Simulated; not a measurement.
# Cr2Mn2F10, LDA +U: a self-consistent calculation at fixed positions

Program: an electronic-structure code (development build), plane waves with its own PAW datasets. The cell is a slab in vacuum. It was generated, and needn't be a real material.

## Input

Lengths are in Å, energies in eV and positions fractional. Keys for the starting density, mixing and convergence are left out.

```yaml
crystal:
  lattice:
    - [5.523737, 0.0, 0.0]
    - [2.657888, -7.06487, 0.0]
    - [0.0, 0.0, 21.78535515]
  atoms:
    - { symbol: Cr, position: [0.243234, 0.143742, 0.59148401], spin: 3.0 }
    - { symbol: Cr, position: [0.201527, 0.679021, 0.57608991], spin: 3.0 }
    - { symbol: Mn, position: [0.608664, 0.789189, 0.46355342], spin: 4.5 }
    - { symbol: Mn, position: [0.569459, 0.315271, 0.46174503], spin: 4.5 }
    - { symbol: F, position: [0.150793, 0.929893, 0.60982963], spin: 0.0 }
    - { symbol: F, position: [0.274381, 0.415352, 0.55434829], spin: 0.0 }
    - { symbol: F, position: [0.800439, 0.066856, 0.42279975], spin: 0.0 }
    - { symbol: F, position: [0.6675, 0.505952, 0.3981118], spin: 0.0 }
    - { symbol: F, position: [0.368646, 0.070467, 0.49953741], spin: 0.0 }
    - { symbol: F, position: [0.499858, 0.650305, 0.51115659], spin: 0.0 }
    - { symbol: F, position: [0.29632, 0.913805, 0.39017037], spin: 0.0 }
    - { symbol: F, position: [0.900224, 0.700311, 0.52012843], spin: 0.0 }
    - { symbol: F, position: [0.856478, 0.214467, 0.53526609], spin: 0.0 }
    - { symbol: F, position: [0.249948, 0.441328, 0.40656729], spin: 0.0 }
kpoints:
  mp_grid: { grid: [4, 3, 1], shift: [0.5, 0.0, 0.0] }
magnetization:
  spin_polarized: true
scf:
  occupations: { method: fermi_dirac, width: 0.0854 }
hamiltonian:
  pseudopotentials: { kind: paw }
  xc: lda
  hubbard:
    projectors: atomic
    sites:
      - { species: Cr, l: d, u_eff: 4.01 }
      - { species: Mn, l: d, u_eff: 3.88 }
efield:
  axis: 3
  dipole_correction: true
  amplitude: -0.299
basis:
  ecutwfc: 420
```

## Result

- Free energy: -22248.9543 eV per cell, -1589.2110 eV per atom (its zero depends on the PAW datasets)
- Energy extrapolated to zero smearing: -22248.8492 eV per cell
- Valence electrons: 128
- k-points at the start of the run: 6
- Spin: collinear
- Total spin moment of the cell: about 16.0 μB

Electrons near each atom are the smooth valence density's integral over a sphere (radii in Å: Cr 1.40, Mn 1.40, F 0.96). The spheres may overlap, only waves up to 11 Å⁻¹ are summed, and the values aren't ionic charges. The spin moments are the program's own, from other spheres that don't overlap.

| Atom | Electrons | Spin moment, μB |
|---|---|---|
| Cr 1 | 12.95 | 3.07 |
| Cr 2 | 13.25 | 3.05 |
| Mn 3 | 14.46 | 3.51 |
| Mn 4 | 13.73 | 3.91 |
| F 5 | 6.74 | -0.02 |
| F 6 | 6.67 | -0.03 |
| F 7 | 6.53 | -0.21 |
| F 8 | 6.50 | -0.26 |
| F 9 | 6.62 | -0.02 |
| F 10 | 6.78 | 0.02 |
| F 11 | 6.40 | -0.52 |
| F 12 | 6.70 | -0.02 |
| F 13 | 6.60 | -0.05 |
| F 14 | 6.48 | -0.34 |

Long-wave Fourier components of the smooth valence density, as its integral over the cell times exp(-iG·r), in electrons:

| h k l | d, Å | Re | Im |
|---|---|---|---|
| 0 0 1 | 21.785 | -115 | 0.70 |
| 0 0 2 | 10.893 | 81.9 | -1.32 |
| 0 0 3 | 7.262 | -39.9 | 1.77 |
| 0 1 0 | 7.065 | 1.10 | 2.43 |
| 0 1 1 | 6.720 | -0.37 | 2.72 |
| 0 1 -1 | 6.720 | 0.76 | -7.22 |
| 0 1 2 | 5.927 | -1.98 | -4.99 |
| 0 1 -2 | 5.927 | -4.53 | 8.89 |
| 0 0 4 | 5.446 | 2.90 | -1.86 |
| 1 0 0 | 5.170 | -18.8 | -18.0 |
| 1 1 0 | 5.119 | 7.53 | -3.83 |
| 0 1 3 | 5.064 | 3.96 | 2.40 |
| 0 1 -3 | 5.064 | 8.15 | -6.52 |
| 1 0 1 | 5.030 | 35.7 | 25.1 |

This state isn't known to be the ground state.
